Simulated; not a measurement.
# Tl4Ni2O8, a composed functional: a self-consistent calculation at fixed positions

Program: an electronic-structure code (development build), plane waves with its own PAW datasets. The cell is a known structure type with other elements put in, at an estimated volume. It was generated, and needn't be a real material.

## Input

Lengths are in Å, energies in eV and positions fractional. Keys for the starting density, mixing and convergence are left out.

```yaml
crystal:
  lattice:
    - [5.21213103, 3.16615372, 0.0]
    - [5.21213103, -3.16615372, 0.0]
    - [0.14534812, 0.0, -7.93057944]
  atoms:
    - { symbol: Tl, position: [0.0, 0.0, 0.0] }
    - { symbol: Tl, position: [0.0506, 0.9494, 0.5] }
    - { symbol: Tl, position: [0.34068, 0.32648, 0.82233] }
    - { symbol: Tl, position: [0.67352, 0.65932, 0.17767] }
    - { symbol: Ni, position: [0.688, 0.6366, 0.6919] }
    - { symbol: Ni, position: [0.3634, 0.312, 0.3081] }
    - { symbol: O, position: [0.6401, 0.7421, 0.4901] }
    - { symbol: O, position: [0.2579, 0.3599, 0.5099] }
    - { symbol: O, position: [0.7957, 0.3297, 0.7127] }
    - { symbol: O, position: [0.6703, 0.2043, 0.2873] }
    - { symbol: O, position: [0.8826, 0.7226, 0.7833] }
    - { symbol: O, position: [0.2774, 0.1174, 0.2167] }
    - { symbol: O, position: [0.3989, 0.7685, 0.7993] }
    - { symbol: O, position: [0.2315, 0.6011, 0.2007] }
kpoints:
  mp_grid: { grid: [4, 4, 3], shift: [0.0, 0.0, 0.5] }
magnetization:
  spin_polarized: false
scf:
  occupations: { method: fermi_dirac, width: 0.0638 }
  lower_state_search: "off"
hamiltonian:
  pseudopotentials: { kind: paw }
  xc:
    exchange: { pbe: { weight: 1.0, kappa: 1.14, mu: 0.2091 } }
    correlation: { pbe: { weight: 1.0, beta: 0.048 } }
basis:
  ecutwfc: 420
```

## Result

- Free energy: -62018.2815 eV per cell, -4429.8772 eV per atom (its zero depends on the PAW datasets)
- Energy extrapolated to zero smearing: -62018.2500 eV per cell
- Valence electrons: 136
- k-points at the start of the run: 17
- Spin: not polarised

Electrons near each atom are the smooth valence density's integral over a sphere (radii in Å: Tl 1.40, Ni 1.38, O 0.95). The spheres may overlap, only waves up to 11 Å⁻¹ are summed, and the values aren't ionic charges.

| Atom | Electrons |
|---|---|
| Tl 1 | 11.09 |
| Tl 2 | 11.05 |
| Tl 3 | 11.09 |
| Tl 4 | 11.09 |
| Ni 5 | 19.74 |
| Ni 6 | 19.74 |
| O 7 | 5.53 |
| O 8 | 5.53 |
| O 9 | 5.55 |
| O 10 | 5.55 |
| O 11 | 5.55 |
| O 12 | 5.55 |
| O 13 | 5.49 |
| O 14 | 5.49 |

Long-wave Fourier components of the smooth valence density, as its integral over the cell times exp(-iG·r), in electrons:

| h k l | d, Å | Re | Im |
|---|---|---|---|
| 0 0 1 | 7.931 | -10.3 | 0.00 |
| 0 1 0 | 5.412 | -12.4 | 1.70 |
| 1 0 0 | 5.412 | -12.4 | -1.70 |
| 1 1 0 | 5.211 | -7.80 | 0.00 |
| 0 1 1 | 4.490 | -14.6 | -5.69 |
| 1 0 1 | 4.490 | -14.6 | 5.69 |
| 1 0 -1 | 4.450 | 25.3 | -9.18 |
| 0 1 -1 | 4.450 | 25.3 | 9.18 |
| 1 1 1 | 4.392 | 26.9 | 0.00 |
| 1 1 -1 | 4.319 | -13.5 | 0.00 |
| 0 0 2 | 3.965 | -31.8 | 0.00 |
| 0 1 2 | 3.213 | 47.7 | 11.2 |
| 1 0 2 | 3.213 | 47.7 | -11.2 |
| 0 1 -2 | 3.184 | 6.83 | -0.13 |

This state isn't known to be the ground state.
